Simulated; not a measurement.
# Si2Mg4O8, PBE: a self-consistent calculation at fixed positions

Program: an electronic-structure code (development build), plane waves with its own PAW datasets. The cell is disordered. It was generated, and needn't be a real material.

## Input

Lengths are in Å, energies in eV and positions fractional. Keys for the starting density, mixing and convergence are left out.

```yaml
crystal:
  lattice:
    - [4.607302, -0.395051, 0.528727]
    - [0.298742, 5.412118, 0.550703]
    - [-0.669124, 0.273137, 5.709148]
  atoms:
    - { symbol: Si, position: [0.592318, 0.320699, 0.040876] }
    - { symbol: Si, position: [0.525859, 0.880626, 0.663436] }
    - { symbol: Mg, position: [0.361542, 0.31455, 0.634271] }
    - { symbol: Mg, position: [0.868378, 0.53408, 0.701033] }
    - { symbol: Mg, position: [0.860619, 0.177255, 0.413406] }
    - { symbol: Mg, position: [0.984493, 0.976014, 0.863478] }
    - { symbol: O, position: [0.296881, 0.611438, 0.862793] }
    - { symbol: O, position: [0.087112, 0.809269, 0.227494] }
    - { symbol: O, position: [0.158909, 0.807595, 0.513506] }
    - { symbol: O, position: [0.228557, 0.376631, 0.217557] }
    - { symbol: O, position: [0.010558, 0.5879, 0.056093] }
    - { symbol: O, position: [0.270958, 0.081856, 0.144463] }
    - { symbol: O, position: [0.75598, 0.780322, 0.368266] }
    - { symbol: O, position: [0.660966, 0.693814, 0.027177] }
kpoints:
  mp_grid: { grid: [4, 4, 3], shift: [0.0, 0.5, 0.5] }
magnetization:
  spin_polarized: false
scf:
  occupations: { method: fermi_dirac }
  lower_state_search: "off"
hamiltonian:
  pseudopotentials: { kind: paw }
  xc: pbe
basis:
  ecutwfc: 420
```

## Result

- Free energy: -13481.1001 eV per cell, -962.9357 eV per atom (its zero depends on the PAW datasets)
- Energy extrapolated to zero smearing: -13481.0144 eV per cell
- Valence electrons: 96
- k-points at the start of the run: 24
- Spin: not polarised

Electrons near each atom are the smooth valence density's integral over a sphere (radii in Å: Si 1.40, Mg 1.40, O 0.95). The spheres may overlap, only waves up to 11 Å⁻¹ are summed, and the values aren't ionic charges.

| Atom | Electrons |
|---|---|
| Si 1 | 3.65 |
| Si 2 | 3.75 |
| Mg 3 | 9.28 |
| Mg 4 | 9.56 |
| Mg 5 | 9.28 |
| Mg 6 | 9.32 |
| O 7 | 5.65 |
| O 8 | 5.50 |
| O 9 | 5.61 |
| O 10 | 5.57 |
| O 11 | 5.56 |
| O 12 | 5.57 |
| O 13 | 5.52 |
| O 14 | 5.54 |

Long-wave Fourier components of the smooth valence density, as the integral over the cell of the density times exp(-iG·r), in electrons:

| h k l | d, Å | Re | Im |
|---|---|---|---|
| 0 0 1 | 5.697 | 1.05 | 1.39 |
| 0 1 0 | 5.393 | -3.53 | 7.23 |
| 1 0 0 | 4.654 | 18.0 | -4.44 |
| 0 1 1 | 4.225 | -4.04 | 0.77 |
| 0 1 -1 | 3.667 | -2.73 | 16.0 |
| 1 0 -1 | 3.611 | 1.96 | -1.73 |
| 1 0 1 | 3.597 | -0.85 | -7.08 |
| 1 -1 0 | 3.555 | 11.0 | -7.50 |
| 1 1 0 | 3.493 | -0.48 | 7.85 |
| 1 -1 -1 | 3.155 | 1.18 | -2.52 |
| 1 1 1 | 3.102 | -3.86 | 0.79 |
| 1 -1 1 | 2.894 | 7.90 | -0.69 |
| 1 1 -1 | 2.867 | -1.83 | -4.83 |
| 0 0 2 | 2.849 | -2.74 | -2.54 |

This state isn't known to be the ground state.
